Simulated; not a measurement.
# MoSe2, a composed functional: a self-consistent calculation at fixed positions

Program: an electronic-structure code (development build), plane waves with its own PAW datasets. The cell is a known structure type with other elements put in, at an estimated volume. It was generated, and needn't be a real material.

## Input

Lengths are in Å, energies in eV and positions fractional. Keys for the starting density, mixing and convergence are left out.

```yaml
crystal:
  lattice:
    - [1.680493, 2.910699, 0.0]
    - [-1.680493, 2.910699, 0.0]
    - [-1.680493, 0.97023, 6.498616]
  atoms:
    - { symbol: Mo, position: [0.0, 0.0, 0.0], spin: 2.0 }
    - { symbol: Se, position: [0.25, 0.5, 0.75] }
    - { symbol: Se, position: [0.417, 0.166, 0.251] }
kpoints:
  mp_grid: { grid: [4, 4, 2], shift: [0, 0, 0] }
magnetization:
  spin_polarized: true
scf:
  occupations: { method: fermi_dirac, width: 0.0176 }
hamiltonian:
  pseudopotentials: { kind: paw }
  xc:
    exchange: hjs_pbesol
    correlation: pbesol
    exx: { coeff: 0.333, omega: 0.25 }
basis:
  ecutwfc: 420
```

## Result

The hybrid ran on the mesh above. Its free energy and density were then corrected to a 6×6×3 mesh, by adding the change that a PBEsol run showed between the two meshes.

- Free energy: -15809.6951 eV per cell, -5269.8984 eV per atom (its zero depends on the PAW datasets)
- Valence electrons: 46
- k-points at the start of the run: 14
- Spin: collinear, with every site's spin moment under 0.01 μB

Electrons near each atom are the smooth valence density's integral over a sphere (radii in Å: Mo 1.40, Se 1.40). The spheres may overlap, only waves up to 11 Å⁻¹ are summed, and the values aren't ionic charges.

| Atom | Electrons |
|---|---|
| Mo 1 | 12.75 |
| Se 2 | 15.17 |
| Se 3 | 15.17 |

Long-wave Fourier components of the smooth valence density, as its integral over the cell times exp(-iG·r), in electrons:

| h k l | d, Å | Re | Im |
|---|---|---|---|
| 0 0 1 | 6.499 | 12.0 | 0.00 |
| 0 0 2 | 3.249 | -14.5 | 0.14 |
| 0 1 1 | 2.879 | -1.85 | -15.9 |
| 1 1 0 | 2.879 | -1.85 | 15.9 |
| 1 0 0 | 2.879 | -1.85 | -15.9 |
| 0 1 0 | 2.789 | 1.91 | -8.94 |
| 1 1 1 | 2.789 | 1.91 | 8.94 |
| 1 0 -1 | 2.789 | 1.91 | -8.94 |
| 0 1 2 | 2.499 | 10.9 | 8.30 |
| 1 1 -1 | 2.499 | 10.9 | -8.30 |
| 1 0 1 | 2.499 | 10.9 | 8.30 |
| 1 1 2 | 2.333 | 13.2 | -13.5 |
| 0 1 -1 | 2.333 | 13.2 | 13.5 |
| 1 0 -2 | 2.333 | 13.2 | 13.5 |

This state isn't known to be the ground state.
